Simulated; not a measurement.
# ReO6Ba2Ca, PBE: a self-consistent calculation at fixed positions

Program: an electronic-structure code (development build), plane waves with its own PAW datasets. The cell is a slab in vacuum. It was generated, and needn't be a real material.

## Input

Lengths are in Å, energies in eV and positions fractional. Keys for the starting density, mixing and convergence are left out.

```yaml
crystal:
  lattice:
    - [6.084069, 0.0, 0.0]
    - [2.981639, 5.112513, 0.0]
    - [0.0, 0.0, 22.4672734]
  atoms:
    - { symbol: Re, position: [0.130296, 0.135235, 0.47317843] }
    - { symbol: O, position: [0.970332, 0.428571, 0.52640075] }
    - { symbol: O, position: [0.455058, 0.927343, 0.52732029] }
    - { symbol: O, position: [0.279721, 0.819083, 0.42446273] }
    - { symbol: O, position: [0.847053, 0.247076, 0.42530506] }
    - { symbol: O, position: [0.285574, 0.274186, 0.4264938] }
    - { symbol: O, position: [0.988755, 0.945145, 0.52165208] }
    - { symbol: Ba, position: [0.464115, 0.42004, 0.5307119] }
    - { symbol: Ba, position: [0.793024, 0.790651, 0.41637254] }
    - { symbol: Ca, position: [0.807514, 0.749927, 0.58362746] }
kpoints:
  mp_grid: { grid: [4, 4, 1], shift: [0.5, 0.0, 0.0] }
magnetization:
  spin_polarized: false
scf:
  occupations: { method: fermi_dirac }
hamiltonian:
  pseudopotentials: { kind: paw }
  xc: pbe
basis:
  ecutwfc: 420
efield:
  axis: 3
  dipole_correction: true
```

## Result

- Free energy: -27994.1819 eV per cell, -2799.4182 eV per atom (its zero depends on the PAW datasets)
- Energy extrapolated to zero smearing: -27994.1011 eV per cell
- Valence electrons: 81
- k-points at the start of the run: 8
- Spin: not polarised

Electrons near each atom are the smooth valence density's integral over a sphere (radii in Å: Re 1.40, O 0.95, Ba 1.40, Ca 1.40). The spheres may overlap, only waves up to 11 Å⁻¹ are summed, and the values aren't ionic charges.

| Atom | Electrons |
|---|---|
| Re 1 | 14.46 |
| O 2 | 5.72 |
| O 3 | 5.61 |
| O 4 | 5.59 |
| O 5 | 5.66 |
| O 6 | 5.65 |
| O 7 | 5.62 |
| Ba 8 | 7.32 |
| Ba 9 | 7.28 |
| Ca 10 | 8.65 |

Long-wave Fourier components of the smooth valence density, as the integral over the cell of the density times exp(-iG·r), in electrons:

| h k l | d, Å | Re | Im |
|---|---|---|---|
| 0 0 1 | 22.467 | -74.9 | -5.87 |
| 0 0 2 | 11.234 | 58.5 | 9.92 |
| 0 0 3 | 7.489 | -36.9 | -10.7 |
| 0 0 4 | 5.617 | 15.6 | 7.90 |
| 1 0 0 | 5.256 | 12.7 | -3.10 |
| 1 1 0 | 5.201 | -8.49 | -10.5 |
| 1 0 1 | 5.117 | -16.4 | 2.37 |
| 1 0 -1 | 5.117 | -7.37 | 5.65 |
| 0 1 0 | 5.112 | 10.6 | -1.95 |
| 1 1 1 | 5.067 | 3.64 | 8.15 |
| 1 1 -1 | 5.067 | 10.8 | 13.0 |
| 0 1 1 | 4.985 | -14.6 | -0.07 |
| 0 1 -1 | 4.985 | -5.51 | 6.01 |
| 1 0 2 | 4.760 | 17.9 | -3.21 |

This state isn't known to be the ground state.
